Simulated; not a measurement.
# B2Rh6Ho2, PBE: a self-consistent calculation at fixed positions

Program: an electronic-structure code (development build), plane waves with its own PAW datasets. The cell is strained, with displaced atoms. It was generated, and needn't be a real material.

## Input

Lengths are in Å, energies in eV and positions fractional. Keys for the starting density, mixing and convergence are left out.

```yaml
crystal:
  lattice:
    - [8.242618, 0.245142, 0.048441]
    - [0.122571, 4.13447, -0.006991]
    - [0.02422, -0.006991, 4.243148]
  atoms:
    - { symbol: B, position: [0.246379, 0.500499, 0.510594] }
    - { symbol: B, position: [0.744925, 0.500122, 0.501486] }
    - { symbol: Rh, position: [0.004866, 0.507545, 0.496756] }
    - { symbol: Rh, position: [0.504895, 0.493989, 0.520635] }
    - { symbol: Rh, position: [0.248813, 0.994298, 0.487467] }
    - { symbol: Rh, position: [0.745158, 0.994162, 0.49507] }
    - { symbol: Rh, position: [0.253826, 0.513744, 0.008579] }
    - { symbol: Rh, position: [0.750918, 0.4947, 0.000535] }
    - { symbol: Ho, position: [0.997167, 0.010028, 0.00603] }
    - { symbol: Ho, position: [0.496892, 0.995531, 0.011574] }
kpoints:
  mp_grid: { grid: [3, 4, 4], shift: [0.0, 0.5, 0.5] }
magnetization:
  spin_polarized: false
scf:
  occupations: { method: fermi_dirac }
  lower_state_search: "off"
hamiltonian:
  pseudopotentials: { kind: paw }
  xc: pbe
basis:
  ecutwfc: 420
```

## Result

- Free energy: -61368.9604 eV per cell, -6136.8960 eV per atom (its zero depends on the PAW datasets)
- Energy extrapolated to zero smearing: -61368.1246 eV per cell
- Valence electrons: 150
- k-points at the start of the run: 24
- Spin: not polarised

Electrons near each atom are the smooth valence density's integral over a sphere (radii in Å: B 1.15, Rh 1.40, Ho 1.40). The spheres may overlap, only waves up to 11 Å⁻¹ are summed, and the values aren't ionic charges.

| Atom | Electrons |
|---|---|
| B 1 | 3.50 |
| B 2 | 3.51 |
| Rh 3 | 16.51 |
| Rh 4 | 16.54 |
| Rh 5 | 16.50 |
| Rh 6 | 16.51 |
| Rh 7 | 16.44 |
| Rh 8 | 16.44 |
| Ho 9 | 19.08 |
| Ho 10 | 19.10 |

Long-wave Fourier components of the smooth valence density, as its integral over the cell times exp(-iG·r), in electrons:

| h k l | d, Å | Re | Im |
|---|---|---|---|
| 1 0 0 | 8.231 | -0.68 | -0.03 |
| 0 0 1 | 4.243 | 2.24 | -2.44 |
| 0 1 0 | 4.129 | 2.23 | 1.23 |
| 2 0 0 | 4.116 | 2.18 | -0.85 |
| 1 0 1 | 3.789 | -1.21 | -1.36 |
| 1 1 0 | 3.782 | 1.49 | -0.46 |
| 1 0 -1 | 3.753 | 1.20 | 1.29 |
| 1 -1 0 | 3.606 | -1.58 | 0.30 |
| 2 1 0 | 3.006 | 8.39 | -0.67 |
| 2 0 1 | 2.972 | 8.48 | 5.26 |
| 0 1 -1 | 2.965 | 8.07 | 2.51 |
| 0 1 1 | 2.953 | 8.35 | -4.09 |
| 2 0 -1 | 2.937 | 8.15 | 2.57 |
| 2 -1 0 | 2.832 | 8.02 | 2.66 |

This state isn't known to be the ground state.
